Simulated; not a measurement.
# ZnPr, a composed functional +U: a self-consistent calculation at fixed positions

Program: an electronic-structure code (development build), plane waves with its own PAW datasets. The cell is a known structure type with other elements put in, at an estimated volume. It was generated, and needn't be a real material.

## Input

Lengths are in Å, energies in eV and positions fractional. Keys for the starting density, mixing and convergence are left out.

```yaml
crystal:
  lattice:
    - [3.682077, 0.0, 0.0]
    - [0.0, 3.682077, 0.0]
    - [0.0, 0.0, 3.682077]
  atoms:
    - { symbol: Zn, position: [0.5, 0.5, 0.5] }
    - { symbol: Pr, position: [0.0, 0.0, 0.0] }
kpoints:
  mp_grid: { grid: [5, 5, 5], shift: [0.5, 0.5, 0.5] }
magnetization:
  spin_polarized: false
scf:
  occupations: { method: fermi_dirac }
hamiltonian:
  pseudopotentials: { kind: paw }
  xc: { exchange: r2scan, correlation: pbesol }
  hubbard:
    projectors: all-electron-ortho-atomic
    sites: [{ species: Zn, l: d, u_eff: 5.59 }]
basis:
  ecutwfc: 500
```

## Result

- Free energy: -10288.5598 eV per cell, -5144.2799 eV per atom (its zero depends on the PAW datasets)
- Energy extrapolated to zero smearing: -10288.4210 eV per cell
- Valence electrons: 25
- k-points at the start of the run: 63 (the crystal's symmetry wasn't imposed)
- Spin: not polarised

Electrons near each atom are the smooth valence density's integral over a sphere (radii in Å: Zn 1.40, Pr 1.40). The spheres may overlap, only waves up to 11 Å⁻¹ are summed, and the values aren't ionic charges.

| Atom | Electrons |
|---|---|
| Zn 1 | 11.26 |
| Pr 2 | 10.38 |

Eigenvalues of the Hubbard occupation matrices (for one spin):

- Zn 1 3d: 0.99 0.99 0.99 1.00 1.00

Long-wave Fourier components of the smooth valence density, as its integral over the cell times exp(-iG·r), in electrons:

| h k l | d, Å | Re | Im |
|---|---|---|---|
| 0 0 1 | 3.682 | -2.29 | 0.00 |
| 0 1 0 | 3.682 | -2.29 | 0.00 |
| 1 0 0 | 3.682 | -2.29 | 0.00 |
| 0 1 1 | 2.604 | 12.2 | 0.00 |
| 0 1 -1 | 2.604 | 12.2 | 0.00 |
| 1 0 1 | 2.604 | 12.2 | 0.00 |
| 1 0 -1 | 2.604 | 12.2 | 0.00 |
| 1 1 0 | 2.604 | 12.2 | 0.00 |
| 1 -1 0 | 2.604 | 12.2 | 0.00 |
| 1 1 1 | 2.126 | -3.65 | 0.00 |
| 1 1 -1 | 2.126 | -3.65 | 0.00 |
| 1 -1 1 | 2.126 | -3.65 | 0.00 |
| 1 -1 -1 | 2.126 | -3.65 | 0.00 |
| 0 0 2 | 1.841 | 7.82 | 0.00 |

This state isn't known to be the ground state.
